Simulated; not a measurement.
# ScGa3, revPBE: a self-consistent calculation at fixed positions

Program: an electronic-structure code (development build), plane waves with its own PAW datasets. The cell is a known structure type with other elements put in, then strained and with its atoms displaced. It was generated, and needn't be a real material.

## Input

Lengths are in Å, energies in eV and positions fractional. Keys for the starting density, mixing and convergence are left out.

```yaml
crystal:
  lattice:
    - [0.015999, 3.304954, 3.132408]
    - [3.254661, 0.043315, 3.105092]
    - [3.345502, 3.368479, -0.047526]
  atoms:
    - { symbol: Sc, position: [0.497109, 0.509148, 0.530015] }
    - { symbol: Ga, position: [0.007567, 0.027293, 0.956998] }
    - { symbol: Ga, position: [0.238173, 0.285979, 0.277918] }
    - { symbol: Ga, position: [0.733629, 0.783021, 0.736919] }
kpoints:
  mp_grid: { grid: [5, 5, 5], shift: [0.5, 0.5, 0.5] }
magnetization:
  spin_polarized: false
scf:
  occupations: { method: fermi_dirac }
  lower_state_search: "off"
hamiltonian:
  pseudopotentials: { kind: paw }
  xc: revpbe
basis:
  ecutwfc: 420
```

## Result

- Free energy: -13500.1851 eV per cell, -3375.0463 eV per atom (its zero depends on the PAW datasets)
- Energy extrapolated to zero smearing: -13500.1374 eV per cell
- Valence electrons: 50
- k-points at the start of the run: 63
- Spin: not polarised

Electrons near each atom are the smooth valence density's integral over a sphere (radii in Å: Sc 1.40, Ga 1.40). The spheres may overlap, only waves up to 11 Å⁻¹ are summed, and the values aren't ionic charges.

| Atom | Electrons |
|---|---|
| Sc 1 | 9.72 |
| Ga 2 | 12.03 |
| Ga 3 | 12.14 |
| Ga 4 | 12.13 |

Long-wave Fourier components of the smooth valence density, as its integral over the cell times exp(-iG·r), in electrons:

| h k l | d, Å | Re | Im |
|---|---|---|---|
| 0 0 1 | 3.826 | -0.23 | 4.29 |
| 1 1 1 | 3.750 | 5.87 | 1.68 |
| 1 0 0 | 3.731 | 2.36 | -0.63 |
| 0 1 0 | 3.688 | 2.35 | -1.28 |
| 1 0 1 | 3.314 | -2.87 | 0.11 |
| 0 1 1 | 3.290 | -2.17 | 4.20 |
| 1 1 0 | 3.142 | -2.86 | 0.12 |
| 1 1 2 | 2.373 | 26.7 | -2.86 |
| 1 0 -1 | 2.299 | 27.1 | 0.66 |
| 1 -1 0 | 2.298 | 27.0 | 5.92 |
| 0 1 -1 | 2.287 | 26.7 | -5.20 |
| 2 1 1 | 2.273 | 27.2 | -2.26 |
| 1 2 1 | 2.246 | 25.7 | -7.90 |
| 1 0 2 | 2.012 | 5.97 | 4.71 |

This state isn't known to be the ground state.
